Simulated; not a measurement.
# C6Al12N4, a composed functional: a self-consistent calculation at fixed positions

Program: an electronic-structure code (development build), plane waves with its own PAW datasets. The cell is strained, with displaced atoms. It was generated, and needn't be a real material.

## Input

Lengths are in Å, energies in eV and positions fractional. Keys for the starting density, mixing and convergence are left out.

```yaml
crystal:
  lattice:
    - [4.880837, 2.821063, 0.00104]
    - [-1.624076, 2.816093, 0.001645]
    - [1.625702, 0.947444, 13.349489]
  atoms:
    - { symbol: C, position: [0.000836, 0.008289, 0.00151] }
    - { symbol: C, position: [0.496597, 0.499434, 0.001831] }
    - { symbol: Al, position: [0.18646, 0.002852, 0.424627] }
    - { symbol: Al, position: [0.685151, 0.496704, 0.421564] }
    - { symbol: Al, position: [0.310007, 0.499904, 0.575494] }
    - { symbol: Al, position: [0.808044, 0.997515, 0.575737] }
    - { symbol: Al, position: [0.315287, 0.989499, 0.073809] }
    - { symbol: Al, position: [0.811489, 0.504495, 0.075214] }
    - { symbol: Al, position: [0.194576, 0.507614, 0.927045] }
    - { symbol: Al, position: [0.698087, 0.009273, 0.928948] }
    - { symbol: C, position: [0.361209, 0.497442, 0.404663] }
    - { symbol: C, position: [0.867693, 0.995365, 0.405198] }
    - { symbol: C, position: [0.125853, 0.999466, 0.594758] }
    - { symbol: C, position: [0.627247, 0.506317, 0.596011] }
    - { symbol: Al, position: [0.41765, 0.49211, 0.254163] }
    - { symbol: Al, position: [0.920983, 0.99887, 0.253104] }
    - { symbol: Al, position: [0.083085, 0.992826, 0.744788] }
    - { symbol: Al, position: [0.582023, 0.51135, 0.747989] }
    - { symbol: "N", position: [0.253839, 0.013674, 0.220815] }
    - { symbol: "N", position: [0.762644, 0.494735, 0.225321] }
    - { symbol: "N", position: [0.241419, 0.518587, 0.780556] }
    - { symbol: "N", position: [0.738639, 0.001908, 0.779731] }
kpoints:
  mp_grid: { grid: [3, 6, 2], shift: [0.5, 0.0, 0.5] }
magnetization:
  spin_polarized: false
scf:
  occupations: { method: fermi_dirac }
  lower_state_search: "off"
hamiltonian:
  pseudopotentials: { kind: paw }
  xc: { exchange: r2scan, correlation: pbe }
basis:
  ecutwfc: 500
```

## Result

- Free energy: -9548.2065 eV per cell, -434.0094 eV per atom (its zero depends on the PAW datasets)
- Energy extrapolated to zero smearing: -9548.1699 eV per cell
- Valence electrons: 80
- k-points at the start of the run: 18
- Spin: not polarised

Electrons near each atom are the smooth valence density's integral over a sphere (radii in Å: C 1.06, Al 1.40, N 1.02). The spheres may overlap, only waves up to 11 Å⁻¹ are summed, and the values aren't ionic charges.

| Atom | Electrons |
|---|---|
| C 1 | 4.00 |
| C 2 | 4.01 |
| Al 3 | 3.30 |
| Al 4 | 3.18 |
| Al 5 | 3.22 |
| Al 6 | 3.25 |
| Al 7 | 2.74 |
| Al 8 | 2.64 |
| Al 9 | 2.70 |
| Al 10 | 2.67 |
| C 11 | 4.23 |
| C 12 | 4.21 |
| C 13 | 4.22 |
| C 14 | 4.21 |
| Al 15 | 3.03 |
| Al 16 | 3.22 |
| Al 17 | 3.05 |
| Al 18 | 3.11 |
| N 19 | 5.12 |
| N 20 | 5.10 |
| N 21 | 5.11 |
| N 22 | 5.10 |

Long-wave Fourier components of the smooth valence density, as its integral over the cell times exp(-iG·r), in electrons:

| h k l | d, Å | Re | Im |
|---|---|---|---|
| 0 0 1 | 13.349 | -2.11 | -0.22 |
| 0 0 2 | 6.675 | -3.08 | 0.16 |
| 1 0 0 | 5.582 | 0.29 | -0.21 |
| 1 0 1 | 5.427 | -0.18 | -0.49 |
| 1 0 -1 | 4.912 | -0.04 | 0.25 |
| 1 0 2 | 4.611 | -0.16 | -0.22 |
| 0 0 3 | 4.450 | 1.74 | 0.00 |
| 1 0 -2 | 4.015 | -0.02 | -0.18 |
| 1 0 3 | 3.744 | -0.31 | 0.62 |
| 0 0 4 | 3.337 | 9.29 | -0.68 |
| 1 0 -3 | 3.264 | 0.08 | 0.03 |
| 0 1 0 | 3.251 | 0.03 | 0.05 |
| 0 1 1 | 3.159 | -0.92 | -0.18 |
| 0 1 -1 | 3.158 | 1.05 | -0.27 |

This state isn't known to be the ground state.
